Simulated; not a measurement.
# TbGe3, PBE: a self-consistent calculation at fixed positions

Program: an electronic-structure code (development build), plane waves with its own PAW datasets. The cell is a known structure type with other elements put in, then strained and with its atoms displaced. It was generated, and needn't be a real material.

## Input

Lengths are in Å, energies in eV and positions fractional. Keys for the starting density, mixing and convergence are left out.

```yaml
crystal:
  lattice:
    - [4.140354, 0.010115, -0.038566]
    - [0.010115, 4.135214, -0.050275]
    - [-0.038566, -0.050275, 4.136186]
  atoms:
    - { symbol: Tb, position: [0.974819, 0.998472, 0.988657] }
    - { symbol: Ge, position: [0.970902, 0.474835, 0.475001] }
    - { symbol: Ge, position: [0.506623, 0.01082, 0.459886] }
    - { symbol: Ge, position: [0.502859, 0.514163, 0.996233] }
kpoints:
  mp_grid: { grid: [4, 4, 4], shift: [0.0, 0.5, 0.5] }
magnetization:
  spin_polarized: false
scf:
  occupations: { method: fermi_dirac }
  lower_state_search: "off"
hamiltonian:
  pseudopotentials: { kind: paw }
  xc: pbe
basis:
  ecutwfc: 420
```

## Result

- Free energy: -22825.3575 eV per cell, -5706.3394 eV per atom (its zero depends on the PAW datasets)
- Energy extrapolated to zero smearing: -22825.0368 eV per cell
- Valence electrons: 61
- k-points at the start of the run: 32
- Spin: not polarised

Electrons near each atom are the smooth valence density's integral over a sphere (radii in Å: Tb 1.40, Ge 1.40). The spheres may overlap, only waves up to 11 Å⁻¹ are summed, and the values aren't ionic charges.

| Atom | Electrons |
|---|---|
| Tb 1 | 17.19 |
| Ge 2 | 13.01 |
| Ge 3 | 13.02 |
| Ge 4 | 13.00 |

Long-wave Fourier components of the smooth valence density, as its integral over the cell times exp(-iG·r), in electrons:

| h k l | d, Å | Re | Im |
|---|---|---|---|
| 1 0 0 | 4.140 | 2.73 | 4.98 |
| 0 0 1 | 4.135 | 3.54 | -3.28 |
| 0 1 0 | 4.134 | 3.24 | -1.40 |
| 0 1 -1 | 2.960 | 2.44 | 3.41 |
| 1 0 -1 | 2.953 | 1.44 | -1.58 |
| 1 1 0 | 2.932 | 2.23 | -1.24 |
| 1 -1 0 | 2.919 | 1.68 | 1.90 |
| 1 0 1 | 2.899 | 1.84 | 1.34 |
| 0 1 1 | 2.889 | 1.46 | 2.70 |
| 1 1 -1 | 2.427 | 34.1 | -1.60 |
| 1 -1 1 | 2.389 | 33.7 | 6.65 |
| 1 -1 -1 | 2.380 | 34.0 | -1.83 |
| 1 1 1 | 2.358 | 32.7 | 6.63 |
| 2 0 0 | 2.070 | 29.5 | 4.29 |

This state isn't known to be the ground state.
